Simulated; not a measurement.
# Ga6Sm2Ge3, PBE: a self-consistent calculation at fixed positions

Program: an electronic-structure code (development build), plane waves with its own PAW datasets. The cell is a known structure type with other elements put in, then strained and with its atoms displaced. It was generated, and needn't be a real material.

## Input

Lengths are in Å, energies in eV and positions fractional. Keys for the starting density, mixing and convergence are left out.

```yaml
crystal:
  lattice:
    - [7.904331, 0.037227, 0.054469]
    - [-3.919926, 7.010802, -0.153082]
    - [0.028995, -0.077353, 4.25615]
  atoms:
    - { symbol: Ga, position: [0.16271, 0.979839, 0.958205] }
    - { symbol: Ga, position: [0.807063, 0.803734, 0.017013] }
    - { symbol: Ga, position: [0.003694, 0.167839, 0.024576] }
    - { symbol: Sm, position: [0.331961, 0.665747, 0.019172] }
    - { symbol: Sm, position: [0.70639, 0.387907, 0.984329] }
    - { symbol: Ge, position: [0.377135, 0.022805, 0.49816] }
    - { symbol: Ge, position: [0.608437, 0.606585, 0.420746] }
    - { symbol: Ge, position: [0.989157, 0.395178, 0.537295] }
    - { symbol: Ga, position: [0.720097, 0.933361, 0.537957] }
    - { symbol: Ga, position: [0.31987, 0.309061, 0.604575] }
    - { symbol: Ga, position: [0.973224, 0.704808, 0.526852] }
kpoints:
  mp_grid: { grid: [3, 3, 4], shift: [0.5, 0.0, 0.5] }
magnetization:
  spin_polarized: false
scf:
  occupations: { method: fermi_dirac }
  lower_state_search: "off"
hamiltonian:
  pseudopotentials: { kind: paw }
  xc: pbe
basis:
  ecutwfc: 420
```

## Result

- Free energy: -52064.3591 eV per cell, -4733.1236 eV per atom (its zero depends on the PAW datasets)
- Energy extrapolated to zero smearing: -52063.5328 eV per cell
- Valence electrons: 152
- k-points at the start of the run: 18
- Spin: not polarised

Electrons near each atom are the smooth valence density's integral over a sphere (radii in Å: Ga 1.40, Sm 1.40, Ge 1.40). The spheres may overlap, only waves up to 11 Å⁻¹ are summed, and the values aren't ionic charges.

| Atom | Electrons |
|---|---|
| Ga 1 | 12.20 |
| Ga 2 | 12.39 |
| Ga 3 | 12.00 |
| Sm 4 | 13.66 |
| Sm 5 | 13.74 |
| Ge 6 | 12.88 |
| Ge 7 | 13.26 |
| Ge 8 | 12.92 |
| Ga 9 | 12.07 |
| Ga 10 | 11.98 |
| Ga 11 | 12.09 |

Long-wave Fourier components of the smooth valence density, as its integral over the cell times exp(-iG·r), in electrons:

| h k l | d, Å | Re | Im |
|---|---|---|---|
| 0 1 0 | 7.026 | -0.28 | 8.87 |
| 1 0 0 | 6.917 | 9.91 | 4.98 |
| 1 -1 0 | 6.860 | 17.8 | -5.75 |
| 0 0 1 | 4.254 | -7.91 | 7.59 |
| 1 1 0 | 4.047 | -9.07 | -16.1 |
| 1 -2 0 | 4.012 | 4.79 | -11.0 |
| 2 -1 0 | 3.952 | -9.28 | 12.9 |
| 0 1 -1 | 3.699 | -2.35 | -2.45 |
| 1 -1 1 | 3.664 | 10.4 | 1.32 |
| 1 0 -1 | 3.632 | 3.73 | -6.36 |
| 1 0 1 | 3.615 | 17.7 | 3.55 |
| 0 1 1 | 3.582 | 15.4 | 2.93 |
| 1 -1 -1 | 3.568 | 2.74 | 3.90 |
| 0 2 0 | 3.513 | -0.05 | 6.95 |

This state isn't known to be the ground state.
